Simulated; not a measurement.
# MnF3, PBE: a self-consistent calculation at fixed positions

Program: an electronic-structure code (development build), plane waves with its own PAW datasets. The cell is a known structure type with other elements put in, at an estimated volume. It was generated, and needn't be a real material.

## Input

Lengths are in Å, energies in eV and positions fractional. Keys for the starting density, mixing and convergence are left out.

```yaml
crystal:
  lattice:
    - [3.92192245, 0.0, 0.0]
    - [0.0, 3.92192245, 0.0]
    - [0.0, 0.0, 3.92192245]
  atoms:
    - { symbol: Mn, position: [0.0, 0.0, 0.0], spin: 4.0 }
    - { symbol: F, position: [0.5, 0.0, 0.0] }
    - { symbol: F, position: [0.0, 0.5, 0.0] }
    - { symbol: F, position: [0.0, 0.0, 0.5] }
kpoints:
  mp_grid: { grid: [5, 5, 5], shift: [0.5, 0.5, 0.5] }
magnetization:
  spin_polarized: true
scf:
  occupations: { method: gaussian, width: 0.0338 }
hamiltonian:
  pseudopotentials: { kind: paw }
  xc: pbe
basis:
  ecutwfc: 420
```

## Result

- Free energy: -6325.4175 eV per cell, -1581.3544 eV per atom (its zero depends on the PAW datasets)
- Energy extrapolated to zero smearing: -6325.4168 eV per cell
- Valence electrons: 36
- k-points at the start of the run: 10
- Spin: collinear
- Total spin moment of the cell: about 4.0 μB

Electrons near each atom are the smooth valence density's integral over a sphere (radii in Å: Mn 1.40, F 0.96). The spheres may overlap, only waves up to 11 Å⁻¹ are summed, and the values aren't ionic charges. The spin moments are the program's own, from other spheres that don't overlap.

| Atom | Electrons | Spin moment, μB |
|---|---|---|
| Mn 1 | 14.74 | 3.37 |
| F 2 | 6.71 | 0.05 |
| F 3 | 6.71 | 0.05 |
| F 4 | 6.71 | 0.05 |

Long-wave Fourier components of the smooth valence density, as the integral over the cell of the density times exp(-iG·r), in electrons:

| h k l | d, Å | Re | Im |
|---|---|---|---|
| 0 0 1 | 3.922 | 17.6 | 0.00 |
| 0 1 0 | 3.922 | 17.6 | 0.00 |
| 1 0 0 | 3.922 | 17.6 | 0.00 |
| 0 1 1 | 2.773 | 4.43 | 0.00 |
| 0 1 -1 | 2.773 | 4.43 | 0.00 |
| 1 0 1 | 2.773 | 4.43 | 0.00 |
| 1 0 -1 | 2.773 | 4.43 | 0.00 |
| 1 1 0 | 2.773 | 4.43 | 0.00 |
| 1 -1 0 | 2.773 | 4.43 | 0.00 |
| 1 1 1 | 2.264 | -5.07 | 0.00 |
| 1 1 -1 | 2.264 | -5.07 | 0.00 |
| 1 -1 1 | 2.264 | -5.07 | 0.00 |
| 1 -1 -1 | 2.264 | -5.07 | 0.00 |
| 0 0 2 | 1.961 | 19.1 | 0.00 |

This state isn't known to be the ground state.
